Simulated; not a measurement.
# Hf4As4S4, revPBE: a self-consistent calculation at fixed positions

Program: an electronic-structure code (development build), plane waves with its own PAW datasets. The cell is a known structure type with other elements put in, at an estimated volume. It was generated, and needn't be a real material.

## Input

Lengths are in Å, energies in eV and positions fractional. Keys for the starting density, mixing and convergence are left out.

```yaml
crystal:
  lattice:
    - [5.95172, 0.0, 0.0]
    - [0.0, 5.958009, 0.0]
    - [0.0, 0.0, 5.949481]
  atoms:
    - { symbol: Hf, position: [0.99504, 0.25909, 0.0] }
    - { symbol: Hf, position: [0.00496, 0.74091, 0.5] }
    - { symbol: Hf, position: [0.50496, 0.25909, 0.5] }
    - { symbol: Hf, position: [0.49504, 0.74091, 0.0] }
    - { symbol: As, position: [0.61885, 0.86935, 0.61669] }
    - { symbol: As, position: [0.38115, 0.13065, 0.11669] }
    - { symbol: As, position: [0.88115, 0.86935, 0.11669] }
    - { symbol: As, position: [0.11885, 0.13065, 0.61669] }
    - { symbol: S, position: [0.38266, 0.63129, 0.37996] }
    - { symbol: S, position: [0.61734, 0.36871, 0.87996] }
    - { symbol: S, position: [0.11734, 0.63129, 0.87996] }
    - { symbol: S, position: [0.88266, 0.36871, 0.37996] }
kpoints:
  mp_grid: { grid: [3, 3, 3], shift: [0.0, 0.5, 0.0] }
magnetization:
  spin_polarized: false
scf:
  occupations: { method: fermi_dirac }
  lower_state_search: "off"
hamiltonian:
  pseudopotentials: { kind: paw }
  xc: revpbe
basis:
  ecutwfc: 420
```

## Result

- Free energy: -85983.0867 eV per cell, -7165.2572 eV per atom (its zero depends on the PAW datasets)
- Energy extrapolated to zero smearing: -85982.9350 eV per cell
- Valence electrons: 188
- k-points at the start of the run: 8
- Spin: not polarised

Electrons near each atom are the smooth valence density's integral over a sphere (radii in Å: Hf 1.40, As 1.40, S 1.32). The spheres may overlap, only waves up to 11 Å⁻¹ are summed, and the values aren't ionic charges.

| Atom | Electrons |
|---|---|
| Hf 1 | 24.38 |
| Hf 2 | 24.38 |
| Hf 3 | 24.38 |
| Hf 4 | 24.38 |
| As 5 | 14.48 |
| As 6 | 14.48 |
| As 7 | 14.48 |
| As 8 | 14.48 |
| S 9 | 5.69 |
| S 10 | 5.69 |
| S 11 | 5.69 |
| S 12 | 5.69 |

Long-wave Fourier components of the smooth valence density, as its integral over the cell times exp(-iG·r), in electrons:

| h k l | d, Å | Re | Im |
|---|---|---|---|
| 0 1 0 | 5.958 | 18.1 | 0.00 |
| 1 1 0 | 4.211 | -13.7 | 0.00 |
| 1 -1 0 | 4.211 | 13.7 | 0.00 |
| 1 1 1 | 3.437 | 11.0 | -52.8 |
| 1 1 -1 | 3.437 | -11.0 | -52.8 |
| 1 -1 1 | 3.437 | -11.0 | 52.8 |
| 1 -1 -1 | 3.437 | 11.0 | 52.8 |
| 0 2 0 | 2.979 | -72.3 | 0.00 |
| 2 0 0 | 2.976 | 73.0 | 0.00 |
| 0 0 2 | 2.975 | 73.9 | -29.4 |
| 1 2 0 | 2.664 | -31.2 | 0.00 |
| 1 -2 0 | 2.664 | 31.2 | 0.00 |
| 2 1 0 | 2.662 | -2.09 | 0.00 |
| 2 -1 0 | 2.662 | -2.09 | 0.00 |

This state isn't known to be the ground state.
